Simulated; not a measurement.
# Pb2V2O6, r2SCAN: a self-consistent calculation at fixed positions

Program: an electronic-structure code (development build), plane waves with its own PAW datasets. The cell matches entry 4004042 of the Crystallography Open Database, at 0.989 times its volume per atom.

## Input

Lengths are in Å, energies in eV and positions fractional. Keys for the starting density, mixing and convergence are left out.

```yaml
crystal:
  lattice:
    - [3.79044994, 3.79044994, 0.0]
    - [0.0, 3.79044994, 4.66025124]
    - [3.79044994, 0.0, 4.66025124]
  atoms:
    - { symbol: Pb, position: [0.0, 0.0, 0.0] }
    - { symbol: Pb, position: [0.5, 0.5, 0.5] }
    - { symbol: V, position: [0.2166, 0.2834, 0.2834], spin: 2.0 }
    - { symbol: V, position: [0.7166, 0.7834, 0.7834], spin: -2.0 }
    - { symbol: O, position: [0.3949, 0.1051, 0.1051] }
    - { symbol: O, position: [0.8949, 0.6051, 0.6051] }
    - { symbol: O, position: [0.40555, 0.59445, 0.09445] }
    - { symbol: O, position: [0.90555, 0.09445, 0.59445] }
    - { symbol: O, position: [0.40555, 0.09445, 0.59445] }
    - { symbol: O, position: [0.90555, 0.59445, 0.09445] }
kpoints:
  mp_grid: { grid: [4, 4, 4], shift: [0.0, 0.5, 0.5] }
magnetization:
  spin_polarized: true
scf:
  occupations: { method: cold, width: 0.0373 }
hamiltonian:
  pseudopotentials: { kind: paw }
  xc: r2scan
basis:
  ecutwfc: 500
```

## Result

- Free energy: -33092.9994 eV per cell, -3309.2999 eV per atom (its zero depends on the PAW datasets)
- Energy extrapolated to zero smearing: -33092.9994 eV per cell
- Valence electrons: 90
- k-points at the start of the run: 11
- Spin: collinear
- Total spin moment of the cell: about 0.0 μB

Electrons near each atom are the smooth valence density's integral over a sphere (radii in Å: Pb 1.40, V 1.40, O 0.95). The spheres may overlap, only waves up to 11 Å⁻¹ are summed, and the values aren't ionic charges. The spin moments are the program's own, from other spheres that don't overlap.

| Atom | Electrons | Spin moment, μB |
|---|---|---|
| Pb 1 | 11.91 | 0.00 |
| Pb 2 | 11.91 | 0.00 |
| V 3 | 13.43 | 0.70 |
| V 4 | 13.43 | -0.70 |
| O 5 | 5.72 | -0.08 |
| O 6 | 5.72 | 0.08 |
| O 7 | 5.75 | 0.00 |
| O 8 | 5.75 | 0.00 |
| O 9 | 5.75 | 0.00 |
| O 10 | 5.75 | 0.00 |

Long-wave Fourier components of the smooth valence density, as its integral over the cell times exp(-iG·r), in electrons:

| h k l | d, Å | Re | Im |
|---|---|---|---|
| 0 1 1 | 4.660 | -3.76 | 17.9 |
| 1 0 1 | 3.790 | -10.5 | 0.00 |
| 1 1 0 | 3.790 | -10.5 | 0.00 |
| 1 0 -1 | 2.941 | 27.3 | -1.95 |
| 1 1 2 | 2.941 | 27.3 | 1.95 |
| 1 2 1 | 2.941 | 27.3 | 1.95 |
| 1 -1 0 | 2.941 | 27.3 | -1.95 |
| 2 1 1 | 2.680 | 19.8 | 0.00 |
| 0 1 -1 | 2.680 | 19.8 | 0.00 |
| 0 2 2 | 2.330 | 2.98 | -23.9 |
| 2 0 0 | 2.323 | 6.04 | 15.4 |
| 2 2 2 | 2.323 | 6.04 | -15.4 |
| 0 0 2 | 2.323 | 6.04 | -15.4 |
| 0 2 0 | 2.323 | 6.04 | -15.4 |

This state isn't known to be the ground state.
